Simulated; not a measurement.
# HgNi3F, revPBE0: a self-consistent calculation at fixed positions

Program: an electronic-structure code (development build), plane waves with its own PAW datasets. The cell is a known structure type with other elements put in, at an estimated volume. It was generated, and needn't be a real material.

## Input

Lengths are in Å, energies in eV and positions fractional. Keys for the starting density, mixing and convergence are left out.

```yaml
crystal:
  lattice:
    - [3.9839236, 0.0, 0.0]
    - [0.0, 3.9839236, 0.0]
    - [0.0, 0.0, 3.9839236]
  atoms:
    - { symbol: Hg, position: [0.0, 0.0, 0.0] }
    - { symbol: Ni, position: [0.0, 0.5, 0.5], spin: 2.0 }
    - { symbol: Ni, position: [0.5, 0.0, 0.5], spin: -2.0 }
    - { symbol: Ni, position: [0.5, 0.5, 0.0], spin: 2.0 }
    - { symbol: F, position: [0.5, 0.5, 0.5] }
kpoints:
  mp_grid: { grid: [5, 5, 5], shift: [0, 0, 0] }
magnetization:
  spin_polarized: true
scf:
  occupations: { method: fermi_dirac, width: 0.049 }
hamiltonian:
  pseudopotentials: { kind: paw }
  xc: revpbe0
basis:
  ecutwfc: 420
```

## Result

- Free energy: -32151.0836 eV per cell, -6430.2167 eV per atom (its zero depends on the PAW datasets)
- Energy extrapolated to zero smearing: -32151.0835 eV per cell
- Valence electrons: 81
- k-points at the start of the run: 18
- Spin: collinear
- Total spin moment of the cell: about 1.1 μB

Electrons near each atom are the smooth valence density's integral over a sphere (radii in Å: Hg 1.40, Ni 1.38, F 0.96). The spheres may overlap, only waves up to 11 Å⁻¹ are summed, and the values aren't ionic charges. The spin moments are the program's own, from other spheres that don't overlap.

| Atom | Electrons | Spin moment, μB |
|---|---|---|
| Hg 1 | 18.72 | 0.01 |
| Ni 2 | 17.54 | 1.00 |
| Ni 3 | 17.54 | -1.00 |
| Ni 4 | 17.54 | 1.00 |
| F 5 | 6.91 | 0.05 |

Long-wave Fourier components of the smooth valence density, as its integral over the cell times exp(-iG·r), in electrons:

| h k l | d, Å | Re | Im |
|---|---|---|---|
| 0 0 1 | 3.984 | -5.92 | 0.00 |
| 0 1 0 | 3.984 | -5.93 | 0.00 |
| 1 0 0 | 3.984 | -5.92 | 0.00 |
| 0 1 1 | 2.817 | 3.64 | 0.00 |
| 0 1 -1 | 2.817 | 3.64 | 0.00 |
| 1 0 1 | 2.817 | 3.64 | 0.00 |
| 1 0 -1 | 2.817 | 3.64 | 0.00 |
| 1 1 0 | 2.817 | 3.64 | 0.00 |
| 1 -1 0 | 2.817 | 3.64 | 0.00 |
| 1 1 1 | 2.300 | 40.0 | 0.00 |
| 1 1 -1 | 2.300 | 40.0 | 0.00 |
| 1 -1 1 | 2.300 | 40.0 | 0.00 |
| 1 -1 -1 | 2.300 | 40.0 | 0.00 |
| 0 0 2 | 1.992 | 43.3 | 0.00 |

This state isn't known to be the ground state.
